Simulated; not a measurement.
# I2NaCrF6, r2SCAN with spin-orbit coupling: a self-consistent calculation at fixed positions

Program: an electronic-structure code (development build), plane waves with its own PAW datasets. The cell is a known structure type with other elements put in, then strained and with its atoms displaced. It was generated, and needn't be a real material.

## Input

Lengths are in Å, energies in eV and positions fractional. Keys for the starting density, mixing and convergence are left out.

```yaml
crystal:
  lattice:
    - [0.138051, 4.238862, 4.294598]
    - [4.386931, 0.089935, 4.342714]
    - [4.267889, 4.167936, 0.208977]
  atoms:
    - { symbol: I, position: [0.23811, 0.24506, 0.2638] }
    - { symbol: I, position: [0.755202, 0.741668, 0.732469] }
    - { symbol: Na, position: [0.50429, 0.508405, 0.486924] }
    - { symbol: Cr, position: [0.015324, 0.007272, 0.009179] }
    - { symbol: F, position: [0.793392, 0.208512, 0.226858] }
    - { symbol: F, position: [0.234022, 0.769856, 0.217826] }
    - { symbol: F, position: [0.249207, 0.777766, 0.757612] }
    - { symbol: F, position: [0.765663, 0.229482, 0.763676] }
    - { symbol: F, position: [0.219835, 0.235351, 0.779415] }
    - { symbol: F, position: [0.763561, 0.768707, 0.224533] }
kpoints:
  mp_grid: { grid: [4, 4, 4], shift: [0.5, 0.5, 0.5] }
magnetization:
  noncollinear: true
  spin_orbit: true
scf:
  occupations: { method: gaussian, width: 0.021 }
hamiltonian:
  pseudopotentials: { kind: paw_fr }
  xc: r2scan
basis:
  ecutwfc: 500
```

## Result

- Free energy: -24759.2826 eV per cell, -2475.9283 eV per atom (its zero depends on the PAW datasets)
- Energy extrapolated to zero smearing: -24759.2803 eV per cell
- Valence electrons: 99
- k-points at the start of the run: 32
- Spin: spinor wavefunctions, with every site's spin moment under 0.01 μB

Electrons near each atom are the smooth valence density's integral over a sphere (radii in Å: I 1.40, Na 1.40, Cr 1.40, F 0.96). The spheres may overlap, only waves up to 11 Å⁻¹ are summed, and the values aren't ionic charges.

| Atom | Electrons |
|---|---|
| I 1 | 14.86 |
| I 2 | 14.88 |
| Na 3 | 8.42 |
| Cr 4 | 14.45 |
| F 5 | 6.72 |
| F 6 | 6.73 |
| F 7 | 6.66 |
| F 8 | 6.66 |
| F 9 | 6.71 |
| F 10 | 6.67 |

Long-wave Fourier components of the smooth valence density, as its integral over the cell times exp(-iG·r), in electrons:

| h k l | d, Å | Re | Im |
|---|---|---|---|
| 1 1 1 | 5.027 | 9.67 | -2.04 |
| 0 1 0 | 4.885 | 9.14 | 0.04 |
| 1 0 0 | 4.816 | 9.82 | -0.93 |
| 0 0 1 | 4.707 | 6.26 | -1.12 |
| 0 1 1 | 4.253 | 6.11 | -2.90 |
| 1 1 0 | 4.206 | 5.57 | -5.25 |
| 1 0 1 | 4.156 | 5.63 | -3.32 |
| 1 2 1 | 3.085 | 25.9 | 0.27 |
| 2 1 1 | 3.014 | 24.9 | -4.38 |
| 1 1 2 | 2.976 | 25.0 | -1.24 |
| 1 -1 0 | 2.968 | 25.8 | 1.79 |
| 1 0 -1 | 2.904 | 25.1 | -0.25 |
| 0 1 -1 | 2.901 | 24.9 | 0.32 |
| 1 2 2 | 2.611 | -4.58 | -3.04 |

A later search on this cell and these settings reached a state 234 meV per atom lower, so the state above isn't the ground state.
